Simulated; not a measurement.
# Fe2O4H2, a composed functional +U: a self-consistent calculation at fixed positions

Program: an electronic-structure code (development build), plane waves with its own PAW datasets. The cell is a known structure type with other elements put in, at an estimated volume. It was generated, and needn't be a real material.

## Input

Lengths are in Å, energies in eV and positions fractional. Keys for the starting density, mixing and convergence are left out.

```yaml
crystal:
  lattice:
    - [4.87854335, 0.0, 0.0]
    - [0.0, 4.31155518, 0.0]
    - [0.0, 0.0, 2.9665779]
  atoms:
    - { symbol: Fe, position: [0.0, 0.256, 0.0], spin: 4.0 }
    - { symbol: Fe, position: [0.5, 0.744, 0.5], spin: -4.0 }
    - { symbol: O, position: [0.364, 0.469, 0.0] }
    - { symbol: O, position: [0.864, 0.531, 0.5] }
    - { symbol: O, position: [0.667, 0.003, 0.0] }
    - { symbol: O, position: [0.167, 0.997, 0.5] }
    - { symbol: H, position: [0.5275, 0.211, 0.0] }
    - { symbol: H, position: [0.0275, 0.789, 0.5] }
kpoints:
  mp_grid: { grid: [4, 4, 6], shift: [0.0, 0.0, 0.5] }
magnetization:
  spin_polarized: true
scf:
  occupations: { method: gaussian, width: 0.0599 }
  lower_state_search: "off"
hamiltonian:
  pseudopotentials: { kind: paw }
  xc:
    exchange: { pbe: { weight: 1.0, kappa: 0.867, mu: 0.2475 } }
    correlation: { pbe: 1.0 }
  hubbard:
    projectors: all-electron-ortho-atomic
    sites: [{ species: Fe, l: d, u_eff: 6.08 }]
basis:
  ecutwfc: 420
```

## Result

- Free energy: -11287.9258 eV per cell, -1410.9907 eV per atom (its zero depends on the PAW datasets)
- Energy extrapolated to zero smearing: -11287.9258 eV per cell
- Valence electrons: 58
- k-points at the start of the run: 30
- Spin: collinear
- Total spin moment of the cell: about 0.0 μB

Electrons near each atom are the smooth valence density's integral over a sphere (radii in Å: Fe 1.40, O 0.95, H 0.66). The spheres may overlap, only waves up to 11 Å⁻¹ are summed, and the values aren't ionic charges. The spin moments are the program's own, from other spheres that don't overlap.

| Atom | Electrons | Spin moment, μB |
|---|---|---|
| Fe 1 | 15.87 | 3.91 |
| Fe 2 | 15.87 | -3.91 |
| O 3 | 5.79 | -0.08 |
| O 4 | 5.79 | 0.08 |
| O 5 | 5.88 | -0.04 |
| O 6 | 5.88 | 0.04 |
| H 7 | 0.84 | 0.00 |
| H 8 | 0.84 | 0.00 |

Long-wave Fourier components of the smooth valence density, as its integral over the cell times exp(-iG·r), in electrons:

| h k l | d, Å | Re | Im |
|---|---|---|---|
| 0 1 0 | 4.312 | -0.52 | 0.00 |
| 1 1 0 | 3.231 | -1.04 | -20.7 |
| 1 -1 0 | 3.231 | 1.04 | 20.7 |
| 1 0 1 | 2.535 | 10.0 | 1.04 |
| 1 0 -1 | 2.535 | 10.0 | 1.04 |
| 0 1 1 | 2.444 | 0.00 | -22.1 |
| 0 1 -1 | 2.444 | 0.00 | -22.1 |
| 2 0 0 | 2.439 | 15.4 | 0.68 |
| 1 1 1 | 2.185 | 0.13 | 11.0 |
| 1 1 -1 | 2.185 | 0.13 | 11.0 |
| 1 -1 1 | 2.185 | 0.13 | 11.0 |
| 1 -1 -1 | 2.185 | 0.13 | 11.0 |
| 0 2 0 | 2.156 | -5.40 | 0.00 |
| 2 1 0 | 2.123 | -2.95 | -12.2 |

This state isn't known to be the ground state.
